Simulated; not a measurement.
# Br6Mo2Ca2, PBE: a self-consistent calculation at fixed positions

Program: an electronic-structure code (development build), plane waves with its own PAW datasets. The cell is a known structure type with other elements put in, then strained and with its atoms displaced. It was generated, and needn't be a real material.

## Input

Lengths are in Å, energies in eV and positions fractional. Keys for the starting density, mixing and convergence are left out.

```yaml
crystal:
  lattice:
    - [3.715147, 6.422764, 0.033887]
    - [-3.69185, 6.409314, 0.024747]
    - [0.007589, 0.028109, 6.1469]
  atoms:
    - { symbol: Br, position: [0.165656, 0.15867, 0.251929] }
    - { symbol: Br, position: [0.834914, 0.331435, 0.748319] }
    - { symbol: Br, position: [0.676203, 0.151883, 0.246981] }
    - { symbol: Br, position: [0.827461, 0.835954, 0.748708] }
    - { symbol: Br, position: [0.16242, 0.678115, 0.234579] }
    - { symbol: Br, position: [0.322526, 0.839369, 0.753637] }
    - { symbol: Mo, position: [0.005602, 0.001608, 0.998175] }
    - { symbol: Mo, position: [0.001978, 0.990992, 0.510076] }
    - { symbol: Ca, position: [0.339504, 0.325187, 0.756277] }
    - { symbol: Ca, position: [0.670481, 0.676508, 0.245512] }
kpoints:
  mp_grid: { grid: [3, 3, 3], shift: [0.0, 0.5, 0.0] }
magnetization:
  spin_polarized: false
scf:
  occupations: { method: fermi_dirac }
  lower_state_search: "off"
hamiltonian:
  pseudopotentials: { kind: paw }
  xc: pbe
basis:
  ecutwfc: 420
```

## Result

- Free energy: -30248.7351 eV per cell, -3024.8735 eV per atom (its zero depends on the PAW datasets)
- Energy extrapolated to zero smearing: -30248.5640 eV per cell
- Valence electrons: 90
- k-points at the start of the run: 14
- Spin: not polarised

Electrons near each atom are the smooth valence density's integral over a sphere (radii in Å: Br 1.40, Mo 1.40, Ca 1.40). The spheres may overlap, only waves up to 11 Å⁻¹ are summed, and the values aren't ionic charges.

| Atom | Electrons |
|---|---|
| Br 1 | 6.15 |
| Br 2 | 6.14 |
| Br 3 | 6.15 |
| Br 4 | 6.15 |
| Br 5 | 6.17 |
| Br 6 | 6.20 |
| Mo 7 | 12.74 |
| Mo 8 | 12.69 |
| Ca 9 | 8.18 |
| Ca 10 | 8.18 |

Long-wave Fourier components of the smooth valence density, as its integral over the cell times exp(-iG·r), in electrons:

| h k l | d, Å | Re | Im |
|---|---|---|---|
| 1 0 0 | 6.425 | 22.4 | -0.15 |
| 1 1 0 | 6.416 | 21.5 | 0.15 |
| 0 1 0 | 6.405 | 24.0 | 1.05 |
| 0 0 1 | 6.147 | 1.20 | 0.94 |
| 1 1 1 | 4.459 | -3.79 | 0.59 |
| 1 0 1 | 4.456 | 4.18 | -0.53 |
| 0 1 1 | 4.440 | 4.78 | -0.18 |
| 0 1 -1 | 4.429 | -5.38 | -0.41 |
| 1 0 -1 | 4.427 | -4.50 | -0.95 |
| 1 1 -1 | 4.418 | 4.04 | -1.46 |
| 2 1 0 | 3.710 | 23.4 | -2.22 |
| 1 -1 0 | 3.704 | 23.4 | -1.31 |
| 1 2 0 | 3.698 | 23.2 | 0.30 |
| 2 0 0 | 3.212 | 0.73 | -0.67 |

This state isn't known to be the ground state.
